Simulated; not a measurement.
# Rb2Br6Mn2, a composed functional: a self-consistent calculation at fixed positions

Program: an electronic-structure code (development build), plane waves with its own PAW datasets. The cell is strained, with displaced atoms. It was generated, and needn't be a real material.

## Input

Lengths are in Å, energies in eV and positions fractional. Keys for the starting density, mixing and convergence are left out.

```yaml
crystal:
  lattice:
    - [3.795111, 6.568117, -0.005229]
    - [-3.768495, 6.55275, -0.091431]
    - [0.075585, -0.048934, 6.619373]
  atoms:
    - { symbol: Rb, position: [0.32842, 0.343026, 0.728504] }
    - { symbol: Rb, position: [0.658781, 0.678385, 0.249063] }
    - { symbol: Br, position: [0.141724, 0.165353, 0.2707] }
    - { symbol: Br, position: [0.821607, 0.285424, 0.774339] }
    - { symbol: Br, position: [0.652525, 0.149504, 0.258594] }
    - { symbol: Br, position: [0.802033, 0.838842, 0.73624] }
    - { symbol: Br, position: [0.15133, 0.683679, 0.240986] }
    - { symbol: Br, position: [0.311738, 0.834805, 0.755566] }
    - { symbol: Mn, position: [0.010855, 0.996688, 0.969156] }
    - { symbol: Mn, position: [0.981355, 0.011689, 0.518815] }
kpoints:
  mp_grid: { grid: [3, 3, 3], shift: [0.5, 0.5, 0.5] }
magnetization:
  spin_polarized: false
scf:
  occupations: { method: cold, width: 0.035 }
  lower_state_search: "off"
hamiltonian:
  pseudopotentials: { kind: paw }
  xc: { exchange: { slater: 0.58, pbe: 0.42 }, correlation: vwn5 }
basis:
  ecutwfc: 420
```

## Result

- Free energy: -30709.5263 eV per cell, -3070.9526 eV per atom (its zero depends on the PAW datasets)
- Energy extrapolated to zero smearing: -30709.5268 eV per cell
- Valence electrons: 90
- k-points at the start of the run: 14
- Spin: not polarised

Electrons near each atom are the smooth valence density's integral over a sphere (radii in Å: Rb 1.40, Br 1.40, Mn 1.40). The spheres may overlap, only waves up to 11 Å⁻¹ are summed, and the values aren't ionic charges.

| Atom | Electrons |
|---|---|
| Rb 1 | 7.42 |
| Rb 2 | 7.42 |
| Br 3 | 6.04 |
| Br 4 | 6.18 |
| Br 5 | 6.02 |
| Br 6 | 6.03 |
| Br 7 | 6.04 |
| Br 8 | 6.10 |
| Mn 9 | 14.23 |
| Mn 10 | 14.11 |

Long-wave Fourier components of the smooth valence density, as its integral over the cell times exp(-iG·r), in electrons:

| h k l | d, Å | Re | Im |
|---|---|---|---|
| 0 0 1 | 6.617 | -1.28 | 4.04 |
| 1 0 0 | 6.564 | 25.7 | 1.24 |
| 1 1 0 | 6.560 | 27.2 | 1.60 |
| 0 1 0 | 6.540 | 29.0 | -0.34 |
| 0 1 -1 | 4.716 | -3.99 | -1.90 |
| 1 1 -1 | 4.694 | 4.68 | -7.77 |
| 1 0 1 | 4.689 | 2.70 | 1.76 |
| 1 0 -1 | 4.632 | -2.07 | -4.53 |
| 1 1 1 | 4.625 | -1.73 | 3.24 |
| 0 1 1 | 4.590 | 2.82 | 5.88 |
| 2 1 0 | 3.793 | 25.8 | -2.30 |
| 1 -1 0 | 3.781 | 25.4 | 3.40 |
| 1 2 0 | 3.779 | 26.4 | -3.33 |
| 1 2 -1 | 3.316 | -3.69 | -4.41 |

This state isn't known to be the ground state.
